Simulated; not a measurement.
# Cu4Zn2Si2S8, r2SCAN: a self-consistent calculation at fixed positions

Program: an electronic-structure code (development build), plane waves with its own PAW datasets. The cell is a slab in vacuum. It was generated, and needn't be a real material.

## Input

Lengths are in Å, energies in eV and positions fractional. Keys for the starting density, mixing and convergence are left out.

```yaml
crystal:
  lattice:
    - [6.377453, 0.0, 0.0]
    - [0.150238, 6.234431, 0.0]
    - [0.0, 0.0, 20.97070812]
  atoms:
    - { symbol: Cu, position: [0.190052, 0.328782, 0.63794835] }
    - { symbol: Cu, position: [0.82815, 0.831175, 0.63138362] }
    - { symbol: Cu, position: [0.180889, 0.330112, 0.45488336] }
    - { symbol: Cu, position: [0.83519, 0.844551, 0.45621146] }
    - { symbol: Zn, position: [0.358043, 0.823632, 0.54961344] }
    - { symbol: Zn, position: [0.639385, 0.347673, 0.37191769] }
    - { symbol: Si, position: [0.689212, 0.335827, 0.54492245] }
    - { symbol: Si, position: [0.323134, 0.817561, 0.36873952] }
    - { symbol: S, position: [0.364181, 0.485588, 0.54986921] }
    - { symbol: S, position: [0.641606, 0.97372, 0.36720681] }
    - { symbol: S, position: [0.681841, 0.978784, 0.54382643] }
    - { symbol: S, position: [0.328194, 0.496165, 0.36205165] }
    - { symbol: S, position: [0.173746, 0.921668, 0.63507901] }
    - { symbol: S, position: [0.824392, 0.460361, 0.62866111] }
    - { symbol: S, position: [0.181644, 0.937689, 0.44793119] }
    - { symbol: S, position: [0.844082, 0.445491, 0.45985664] }
kpoints:
  mp_grid: { grid: [3, 3, 1], shift: [0.5, 0.5, 0.0] }
magnetization:
  spin_polarized: false
scf:
  occupations: { method: fermi_dirac }
hamiltonian:
  pseudopotentials: { kind: paw }
  xc: r2scan
basis:
  ecutwfc: 500
efield:
  axis: 3
  dipole_correction: true
```

## Result

- Free energy: -41705.4466 eV per cell, -2606.5904 eV per atom (its zero depends on the PAW datasets)
- Energy extrapolated to zero smearing: -41705.3481 eV per cell
- Valence electrons: 156
- k-points at the start of the run: 5
- Spin: not polarised

Electrons near each atom are the smooth valence density's integral over a sphere (radii in Å: Cu 1.40, Zn 1.40, Si 1.40, S 1.32). The spheres may overlap, only waves up to 11 Å⁻¹ are summed, and the values aren't ionic charges.

| Atom | Electrons |
|---|---|
| Cu 1 | 18.18 |
| Cu 2 | 18.51 |
| Cu 3 | 18.48 |
| Cu 4 | 18.64 |
| Zn 5 | 11.70 |
| Zn 6 | 11.32 |
| Si 7 | 3.83 |
| Si 8 | 3.90 |
| S 9 | 5.55 |
| S 10 | 5.36 |
| S 11 | 5.57 |
| S 12 | 5.60 |
| S 13 | 5.33 |
| S 14 | 5.45 |
| S 15 | 5.57 |
| S 16 | 5.54 |

Long-wave Fourier components of the smooth valence density, as its integral over the cell times exp(-iG·r), in electrons:

| h k l | d, Å | Re | Im |
|---|---|---|---|
| 0 0 1 | 20.971 | -126 | 11.1 |
| 0 0 2 | 10.485 | 54.8 | -10.9 |
| 0 0 3 | 6.990 | 11.2 | -3.65 |
| 1 0 0 | 6.376 | 13.9 | -2.00 |
| 0 1 0 | 6.234 | -0.44 | 2.43 |
| 1 0 1 | 6.100 | -5.80 | 16.5 |
| 1 0 -1 | 6.100 | -17.4 | -12.6 |
| 0 1 1 | 5.976 | -7.77 | -0.01 |
| 0 1 -1 | 5.976 | 5.66 | -7.44 |
| 1 0 2 | 5.448 | -1.71 | -16.0 |
| 1 0 -2 | 5.448 | 14.1 | 11.2 |
| 0 1 2 | 5.359 | 15.6 | 1.07 |
| 0 1 -2 | 5.359 | -6.95 | 11.9 |
| 0 0 4 | 5.243 | -37.5 | 25.0 |

This state isn't known to be the ground state.
